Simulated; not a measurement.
# SrZrO3K2P2Cu2, PBEsol: a self-consistent calculation at fixed positions

Program: an electronic-structure code (development build), plane waves with its own PAW datasets. The cell is a stack of two films. It was generated, and needn't be a real material.

## Input

Lengths are in Å, energies in eV and positions fractional. Keys for the starting density, mixing and convergence are left out.

```yaml
crystal:
  lattice:
    - [4.147953, 0.00262, 0.053977]
    - [0.00262, 4.015471, -0.024028]
    - [0.162066, -0.072143, 12.449861]
  atoms:
    - { symbol: Sr, position: [0.302574, 0.891507, 0.236043] }
    - { symbol: Zr, position: [0.810355, 0.365975, 0.080433] }
    - { symbol: O, position: [0.83184, 0.363853, 0.227209] }
    - { symbol: O, position: [0.317522, 0.393992, 0.07319] }
    - { symbol: O, position: [0.810415, 0.873002, 0.07541] }
    - { symbol: K, position: [0.743069, 0.413216, 0.796479] }
    - { symbol: K, position: [0.26899, 0.929029, 0.610764] }
    - { symbol: P, position: [0.748475, 0.447667, 0.498313] }
    - { symbol: P, position: [0.262271, 0.921702, 0.901487] }
    - { symbol: Cu, position: [0.750664, 0.911345, 0.390117], spin: 1.0 }
    - { symbol: Cu, position: [0.272592, 0.419005, 0.388301], spin: 1.0 }
kpoints:
  mp_grid: { grid: [4, 5, 2], shift: [0.0, 0.5, 0.0] }
magnetization:
  spin_polarized: true
scf:
  occupations: { method: fermi_dirac }
hamiltonian:
  pseudopotentials: { kind: paw }
  xc: pbesol
basis:
  ecutwfc: 420
```

## Result

- Free energy: -26995.6847 eV per cell, -2454.1532 eV per atom (its zero depends on the PAW datasets)
- Energy extrapolated to zero smearing: -26995.6365 eV per cell
- Valence electrons: 106
- k-points at the start of the run: 22
- Spin: collinear
- Total spin moment of the cell: about 1.9 μB

Electrons near each atom are the smooth valence density's integral over a sphere (radii in Å: Sr 1.40, Zr 1.40, O 0.95, K 1.40, P 1.39, Cu 1.40). The spheres may overlap, only waves up to 11 Å⁻¹ are summed, and the values aren't ionic charges. The spin moments are the program's own, from other spheres that don't overlap.

| Atom | Electrons | Spin moment, μB |
|---|---|---|
| Sr 1 | 8.12 | 0.00 |
| Zr 2 | 10.98 | 0.00 |
| O 3 | 5.69 | 0.01 |
| O 4 | 5.67 | 0.11 |
| O 5 | 5.74 | 0.09 |
| K 6 | 7.89 | 0.05 |
| K 7 | 7.88 | 0.01 |
| P 8 | 4.49 | 0.00 |
| P 9 | 3.98 | 0.98 |
| Cu 10 | 18.45 | 0.00 |
| Cu 11 | 18.39 | 0.00 |

Long-wave Fourier components of the smooth valence density, as its integral over the cell times exp(-iG·r), in electrons:

| h k l | d, Å | Re | Im |
|---|---|---|---|
| 0 0 1 | 12.446 | -11.4 | -33.6 |
| 0 0 2 | 6.223 | 5.48 | 15.0 |
| 0 0 3 | 4.149 | 8.60 | -31.7 |
| 1 0 0 | 4.147 | -0.35 | 6.23 |
| 0 1 0 | 4.015 | -4.50 | -4.67 |
| 1 0 1 | 3.965 | 6.40 | 6.24 |
| 1 0 -1 | 3.904 | 2.55 | 8.72 |
| 0 1 -1 | 3.835 | -4.21 | -7.84 |
| 0 1 1 | 3.808 | -7.37 | -4.57 |
| 1 0 2 | 3.493 | -0.48 | -3.58 |
| 1 0 -2 | 3.410 | 0.92 | 4.56 |
| 0 1 -2 | 3.392 | 1.80 | 2.47 |
| 0 1 2 | 3.356 | -1.92 | -1.34 |
| 0 0 4 | 3.111 | -27.3 | -5.50 |

This state isn't known to be the ground state.
